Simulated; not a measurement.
# PrBi2O4Br, PBE: a self-consistent calculation at fixed positions

Program: an electronic-structure code (development build), plane waves with its own PAW datasets. The cell is a known structure type with other elements put in, then strained and with its atoms displaced. It was generated, and needn't be a real material.

## Input

Lengths are in Å, energies in eV and positions fractional. Keys for the starting density, mixing and convergence are left out.

```yaml
crystal:
  lattice:
    - [3.934702, -0.002288, -0.001361]
    - [-0.002288, 3.938261, -0.002601]
    - [-0.003231, -0.006175, 9.329179]
  atoms:
    - { symbol: Pr, position: [0.971602, 0.991433, 0.977947] }
    - { symbol: Bi, position: [0.449067, 0.544298, 0.743485] }
    - { symbol: Bi, position: [0.472482, 0.500945, 0.26823] }
    - { symbol: O, position: [0.504929, 0.023063, 0.867637] }
    - { symbol: O, position: [0.053712, 0.520791, 0.874433] }
    - { symbol: O, position: [0.558707, 0.995512, 0.162199] }
    - { symbol: O, position: [0.969178, 0.511611, 0.127187] }
    - { symbol: Br, position: [0.98548, 0.006408, 0.493833] }
kpoints:
  mp_grid: { grid: [5, 5, 2], shift: [0.5, 0.5, 0.5] }
magnetization:
  spin_polarized: false
scf:
  occupations: { method: fermi_dirac }
  lower_state_search: "off"
hamiltonian:
  pseudopotentials: { kind: paw }
  xc: pbe
basis:
  ecutwfc: 420
```

## Result

- Free energy: -36783.4083 eV per cell, -4597.9260 eV per atom (its zero depends on the PAW datasets)
- Energy extrapolated to zero smearing: -36783.1931 eV per cell
- Valence electrons: 74
- k-points at the start of the run: 25
- Spin: not polarised

Electrons near each atom are the smooth valence density's integral over a sphere (radii in Å: Pr 1.40, Bi 1.40, O 0.95, Br 1.40). The spheres may overlap, only waves up to 11 Å⁻¹ are summed, and the values aren't ionic charges.

| Atom | Electrons |
|---|---|
| Pr 1 | 10.77 |
| Bi 2 | 12.88 |
| Bi 3 | 12.65 |
| O 4 | 5.76 |
| O 5 | 5.82 |
| O 6 | 5.65 |
| O 7 | 5.63 |
| Br 8 | 6.04 |

Long-wave Fourier components of the smooth valence density, as its integral over the cell times exp(-iG·r), in electrons:

| h k l | d, Å | Re | Im |
|---|---|---|---|
| 0 0 1 | 9.329 | 18.2 | 0.66 |
| 0 0 2 | 4.665 | -11.3 | 4.85 |
| 0 1 0 | 3.938 | -7.44 | 3.46 |
| 1 0 0 | 3.935 | -7.34 | -1.71 |
| 0 1 -1 | 3.630 | 5.79 | 0.18 |
| 0 1 1 | 3.627 | 1.57 | 1.24 |
| 1 0 -1 | 3.626 | 1.11 | 0.59 |
| 1 0 1 | 3.624 | 9.92 | 2.94 |
| 0 0 3 | 3.110 | -8.88 | 4.17 |
| 0 1 -2 | 3.011 | 20.6 | -3.05 |
| 1 0 -2 | 3.009 | 21.9 | 4.50 |
| 0 1 2 | 3.007 | 21.8 | -1.00 |
| 1 0 2 | 3.007 | 28.9 | 3.83 |
| 1 -1 0 | 2.785 | 3.94 | 7.23 |

This state isn't known to be the ground state.
